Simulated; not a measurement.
# Li2F2, a composed functional: a self-consistent calculation at fixed positions

Program: an electronic-structure code (development build), plane waves with its own PAW datasets. The cell is strained, with displaced atoms. It was generated, and needn't be a real material.

## Input

Lengths are in Å, energies in eV and positions fractional. Keys for the starting density, mixing and convergence are left out.

```yaml
crystal:
  lattice:
    - [-2.080838, -0.01455, 2.03621]
    - [1.95842, 0.001021, 1.913792]
    - [0.015571, 4.049315, -0.01353]
  atoms:
    - { symbol: Li, position: [0.964211, 0.964462, 0.025994] }
    - { symbol: Li, position: [0.480817, 0.53245, 0.525458] }
    - { symbol: F, position: [0.006678, 0.036705, 0.502408] }
    - { symbol: F, position: [0.513556, 0.52467, 0.987218] }
kpoints:
  mp_grid: { grid: [6, 7, 5], shift: [0.0, 0.5, 0.5] }
magnetization:
  spin_polarized: false
scf:
  occupations: { method: fermi_dirac, width: 0.0803 }
  lower_state_search: "off"
hamiltonian:
  pseudopotentials: { kind: paw }
  xc: { exchange: { rpbe: 0.68, b88: 0.32 }, correlation: pbe }
basis:
  ecutwfc: 420
```

## Result

- Free energy: -2036.9765 eV per cell, -509.2441 eV per atom (its zero depends on the PAW datasets)
- Energy extrapolated to zero smearing: -2036.9765 eV per cell
- Valence electrons: 20
- k-points at the start of the run: 106
- Spin: not polarised

Electrons near each atom are the smooth valence density's integral over a sphere (radii in Å: Li 1.40, F 0.96). The spheres may overlap, only waves up to 11 Å⁻¹ are summed, and the values aren't ionic charges.

| Atom | Electrons |
|---|---|
| Li 1 | 3.94 |
| Li 2 | 3.81 |
| F 3 | 6.78 |
| F 4 | 6.79 |

Long-wave Fourier components of the smooth valence density, as its integral over the cell times exp(-iG·r), in electrons:

| h k l | d, Å | Re | Im |
|---|---|---|---|
| 0 0 1 | 4.049 | -0.02 | 0.59 |
| 1 0 0 | 2.910 | -0.02 | 0.43 |
| 0 1 0 | 2.738 | -0.09 | 0.38 |
| 1 0 -1 | 2.375 | -6.32 | 2.03 |
| 1 0 1 | 2.352 | -6.13 | 0.33 |
| 0 1 1 | 2.268 | -5.85 | 0.97 |
| 0 1 -1 | 2.267 | -5.77 | 2.61 |
| 0 0 2 | 2.025 | 11.0 | -0.43 |
| 1 -1 0 | 2.017 | 11.0 | 1.53 |
| 1 1 0 | 1.972 | 10.5 | -1.49 |
| 1 -1 -1 | 1.811 | 0.22 | -1.18 |
| 1 -1 1 | 1.800 | 0.02 | -0.54 |
| 1 1 -1 | 1.778 | -0.32 | 0.48 |
| 1 1 1 | 1.769 | 0.08 | 1.15 |

This state isn't known to be the ground state.
